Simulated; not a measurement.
# O3Sn2K2, r2SCAN: a self-consistent calculation at fixed positions

Program: an electronic-structure code (development build), plane waves with its own PAW datasets. The cell is strained, with displaced atoms. It was generated, and needn't be a real material.

## Input

Lengths are in Å, energies in eV and positions fractional. Keys for the starting density, mixing and convergence are left out.

```yaml
crystal:
  lattice:
    - [2.953267, 1.740854, 4.729989]
    - [-2.975668, 1.73642, 4.745672]
    - [-0.015041, -3.417751, 4.71624]
  atoms:
    - { symbol: O, position: [0.990528, 0.007048, 0.496904] }
    - { symbol: O, position: [0.518587, 0.981799, 0.005461] }
    - { symbol: O, position: [0.987684, 0.489283, 0.01272] }
    - { symbol: Sn, position: [0.24124, 0.252552, 0.220824] }
    - { symbol: Sn, position: [0.760902, 0.763848, 0.762533] }
    - { symbol: K, position: [0.980641, 0.010836, 0.016534] }
    - { symbol: K, position: [0.521781, 0.481586, 0.499377] }
kpoints:
  mp_grid: { grid: [4, 4, 4], shift: [0.0, 0.0, 0.5] }
magnetization:
  spin_polarized: false
scf:
  occupations: { method: cold, width: 0.028 }
  lower_state_search: "off"
hamiltonian:
  pseudopotentials: { kind: paw }
  xc: r2scan
basis:
  ecutwfc: 500
```

## Result

- Free energy: -16870.9150 eV per cell, -2410.1307 eV per atom (its zero depends on the PAW datasets)
- Energy extrapolated to zero smearing: -16870.9150 eV per cell
- Valence electrons: 64
- k-points at the start of the run: 32
- Spin: not polarised

Electrons near each atom are the smooth valence density's integral over a sphere (radii in Å: O 0.95, Sn 1.40, K 1.40). The spheres may overlap, only waves up to 11 Å⁻¹ are summed, and the values aren't ionic charges.

| Atom | Electrons |
|---|---|
| O 1 | 5.74 |
| O 2 | 5.78 |
| O 3 | 5.81 |
| Sn 4 | 12.59 |
| Sn 5 | 12.73 |
| K 6 | 7.85 |
| K 7 | 7.85 |

Long-wave Fourier components of the smooth valence density, as its integral over the cell times exp(-iG·r), in electrons:

| h k l | d, Å | Re | Im |
|---|---|---|---|
| 0 1 0 | 4.843 | 6.24 | -1.27 |
| 1 0 0 | 4.835 | 6.80 | 3.20 |
| 0 0 1 | 4.833 | 8.18 | -1.35 |
| 1 1 1 | 4.731 | -21.1 | -0.55 |
| 1 1 0 | 4.188 | -12.7 | 0.70 |
| 0 1 1 | 4.165 | -12.8 | 0.26 |
| 1 0 1 | 4.144 | -12.5 | -1.26 |
| 1 0 -1 | 2.976 | 21.4 | 0.34 |
| 0 1 -1 | 2.972 | 21.5 | -0.66 |
| 1 -1 0 | 2.964 | 21.4 | 1.89 |
| 1 2 1 | 2.931 | 20.5 | -0.67 |
| 2 1 1 | 2.920 | 20.4 | -2.36 |
| 1 1 2 | 2.911 | 20.0 | 0.51 |
| 1 1 -1 | 2.540 | -12.6 | -0.17 |

This state isn't known to be the ground state.
